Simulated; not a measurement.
# BiNaSe2, a composed functional: a self-consistent calculation at fixed positions

Program: an electronic-structure code (development build), plane waves with its own PAW datasets. The cell is a known structure type with other elements put in, then strained and with its atoms displaced. It was generated, and needn't be a real material.

## Input

Lengths are in Å, energies in eV and positions fractional. Keys for the starting density, mixing and convergence are left out.

```yaml
crystal:
  lattice:
    - [4.069741, -0.001409, 0.017216]
    - [-2.036091, 3.536414, -0.026442]
    - [-2.004288, 1.142201, 7.283231]
  atoms:
    - { symbol: Bi, position: [0.534126, 0.528471, 0.491728] }
    - { symbol: Na, position: [0.038563, 0.03672, 0.95947] }
    - { symbol: Se, position: [0.235533, 0.742892, 0.719586] }
    - { symbol: Se, position: [0.751975, 0.272488, 0.32101] }
kpoints:
  mp_grid: { grid: [3, 3, 2], shift: [0, 0, 0] }
magnetization:
  spin_polarized: false
scf:
  occupations: { method: fermi_dirac }
hamiltonian:
  pseudopotentials: { kind: paw }
  xc:
    exchange: pbe
    correlation: pbe
    exx: { coeff: 0.202, omega: 0.138 }
basis:
  ecutwfc: 420
```

## Result

The hybrid ran on the mesh above. Its free energy and density were then corrected to a 5×5×3 mesh, by adding the change that a PBE run showed between the two meshes.

- Free energy: -24828.2553 eV per cell, -6207.0638 eV per atom (its zero depends on the PAW datasets)
- Valence electrons: 56
- k-points at the start of the run: 10
- Spin: not polarised

Electrons near each atom are the smooth valence density's integral over a sphere (radii in Å: Bi 1.40, Na 1.40, Se 1.40). The spheres may overlap, only waves up to 11 Å⁻¹ are summed, and the values aren't ionic charges.

| Atom | Electrons |
|---|---|
| Bi 1 | 12.86 |
| Na 2 | 8.21 |
| Se 3 | 15.10 |
| Se 4 | 15.27 |

Long-wave Fourier components of the smooth valence density, as the integral over the cell of the density times exp(-iG·r), in electrons:

| h k l | d, Å | Re | Im |
|---|---|---|---|
| 0 0 1 | 7.297 | -14.3 | 2.68 |
| 0 0 2 | 3.649 | -3.56 | 9.43 |
| 0 1 0 | 3.496 | -4.31 | 0.10 |
| 1 0 0 | 3.483 | -0.78 | 0.21 |
| 1 -1 -1 | 3.476 | 6.01 | 0.66 |
| 1 -1 0 | 3.370 | -7.67 | -2.45 |
| 0 1 1 | 3.354 | -5.53 | 2.82 |
| 1 0 -1 | 3.354 | -7.74 | -9.38 |
| 0 1 -1 | 2.984 | 34.7 | -3.20 |
| 1 0 1 | 2.967 | 34.5 | -2.92 |
| 1 -1 -2 | 2.949 | 29.2 | 1.37 |
| 1 -1 1 | 2.764 | 4.68 | 1.20 |
| 1 0 -2 | 2.743 | 8.72 | 1.10 |
| 0 1 2 | 2.737 | 12.1 | -1.75 |

This state isn't known to be the ground state.
